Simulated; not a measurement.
# BRh, PBE: a self-consistent calculation at fixed positions

Program: an electronic-structure code (development build), plane waves with its own PAW datasets. The cell is a known structure type with other elements put in, at an estimated volume. It was generated, and needn't be a real material.

## Input

Lengths are in Å, energies in eV and positions fractional. Keys for the starting density, mixing and convergence are left out.

```yaml
crystal:
  lattice:
    - [2.54511, 0.0, 0.0]
    - [0.0, 2.54511, 0.0]
    - [0.0, 0.0, 2.54511]
  atoms:
    - { symbol: B, position: [0.0, 0.0, 0.0] }
    - { symbol: Rh, position: [0.5, 0.5, 0.5] }
kpoints:
  mp_grid: { grid: [7, 7, 7], shift: [0.5, 0.5, 0.5] }
magnetization:
  spin_polarized: false
scf:
  occupations: { method: fermi_dirac }
  lower_state_search: "off"
hamiltonian:
  pseudopotentials: { kind: paw }
  xc: pbe
basis:
  ecutwfc: 420
```

## Result

- Free energy: -6558.0600 eV per cell, -3279.0300 eV per atom (its zero depends on the PAW datasets)
- Energy extrapolated to zero smearing: -6558.0479 eV per cell
- Valence electrons: 20
- k-points at the start of the run: 20
- Spin: not polarised

Electrons near each atom are the smooth valence density's integral over a sphere (radii in Å: B 1.15, Rh 1.40). The spheres may overlap, only waves up to 11 Å⁻¹ are summed, and the values aren't ionic charges.

| Atom | Electrons |
|---|---|
| B 1 | 3.32 |
| Rh 2 | 17.47 |

Long-wave Fourier components of the smooth valence density, as its integral over the cell times exp(-iG·r), in electrons:

| h k l | d, Å | Re | Im |
|---|---|---|---|
| 0 0 1 | 2.545 | -8.15 | 0.00 |
| 0 1 0 | 2.545 | -8.15 | 0.00 |
| 1 0 0 | 2.545 | -8.15 | 0.00 |
| 0 1 1 | 1.800 | 5.84 | 0.00 |
| 0 1 -1 | 1.800 | 5.84 | 0.00 |
| 1 0 1 | 1.800 | 5.84 | 0.00 |
| 1 0 -1 | 1.800 | 5.84 | 0.00 |
| 1 1 0 | 1.800 | 5.84 | 0.00 |
| 1 -1 0 | 1.800 | 5.84 | 0.00 |
| 1 1 1 | 1.469 | -3.57 | 0.00 |
| 1 1 -1 | 1.469 | -3.57 | 0.00 |
| 1 -1 1 | 1.469 | -3.57 | 0.00 |
| 1 -1 -1 | 1.469 | -3.57 | 0.00 |
| 0 0 2 | 1.273 | 2.25 | 0.00 |

This state isn't known to be the ground state.
